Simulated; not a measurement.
# Ca7Pd2Tl3, PBE with spin-orbit coupling: a self-consistent calculation at fixed positions

Program: an electronic-structure code (development build), plane waves with its own PAW datasets. The cell is a known structure type with other elements put in, at an estimated volume. It was generated, and needn't be a real material.

## Input

Lengths are in Å, energies in eV and positions fractional. Keys for the starting density, mixing and convergence are left out.

```yaml
crystal:
  lattice:
    - [4.97685, 0.0, 0.0]
    - [2.488425, -12.574316, 0.0]
    - [0.0, 0.0, -4.956536]
  atoms:
    - { symbol: Ca, position: [0.0, 0.0, 0.0] }
    - { symbol: Pd, position: [0.1027, 0.7946, 0.0] }
    - { symbol: Pd, position: [0.8973, 0.2054, 0.0] }
    - { symbol: Ca, position: [0.40004, 0.19992, 0.0] }
    - { symbol: Ca, position: [0.59996, 0.80008, 0.0] }
    - { symbol: Ca, position: [0.1982, 0.6036, 0.0] }
    - { symbol: Ca, position: [0.8018, 0.3964, 0.0] }
    - { symbol: Tl, position: [0.29317, 0.41366, 0.5] }
    - { symbol: Tl, position: [0.70683, 0.58634, 0.5] }
    - { symbol: Tl, position: [0.5, 0.0, 0.5] }
    - { symbol: Ca, position: [0.0998, 0.8004, 0.5] }
    - { symbol: Ca, position: [0.9002, 0.1996, 0.5] }
kpoints:
  mp_grid: { grid: [4, 2, 4], shift: [0.5, 0.0, 0.0] }
magnetization:
  noncollinear: true
  spin_orbit: true
scf:
  occupations: { method: fermi_dirac }
hamiltonian:
  pseudopotentials: { kind: paw_fr }
  xc: pbe
basis:
  ecutwfc: 420
```

## Result

- Free energy: -61108.5416 eV per cell, -5092.3785 eV per atom (its zero depends on the PAW datasets)
- Energy extrapolated to zero smearing: -61108.4261 eV per cell
- Valence electrons: 145
- k-points at the start of the run: 12
- Spin: spinor wavefunctions, with every site's spin moment under 0.01 μB

Electrons near each atom are the smooth valence density's integral over a sphere (radii in Å: Ca 1.40, Pd 1.40, Tl 1.40). The spheres may overlap, only waves up to 11 Å⁻¹ are summed, and the values aren't ionic charges.

| Atom | Electrons |
|---|---|
| Ca 1 | 8.66 |
| Pd 2 | 17.82 |
| Pd 3 | 17.82 |
| Ca 4 | 8.74 |
| Ca 5 | 8.74 |
| Ca 6 | 8.63 |
| Ca 7 | 8.63 |
| Tl 8 | 11.33 |
| Tl 9 | 11.33 |
| Tl 10 | 11.34 |
| Ca 11 | 8.75 |
| Ca 12 | 8.75 |

Long-wave Fourier components of the smooth valence density, as its integral over the cell times exp(-iG·r), in electrons:

| h k l | d, Å | Re | Im |
|---|---|---|---|
| 0 1 0 | 12.574 | 7.03 | 0.00 |
| 0 2 0 | 6.287 | -20.3 | 0.00 |
| 0 0 1 | 4.957 | 23.2 | 0.00 |
| 1 0 0 | 4.882 | 21.3 | 0.00 |
| 1 1 0 | 4.882 | 21.3 | 0.00 |
| 0 1 1 | 4.611 | 10.8 | 0.00 |
| 0 1 -1 | 4.611 | 10.8 | 0.00 |
| 1 2 0 | 4.279 | -10.7 | 0.00 |
| 1 -1 0 | 4.279 | -10.7 | 0.00 |
| 0 3 0 | 4.191 | -21.7 | 0.00 |
| 0 2 1 | 3.892 | -30.2 | 0.00 |
| 0 2 -1 | 3.892 | -30.2 | 0.00 |
| 1 3 0 | 3.538 | -31.3 | 0.00 |
| 1 -2 0 | 3.538 | -31.3 | 0.00 |

This state isn't known to be the ground state.
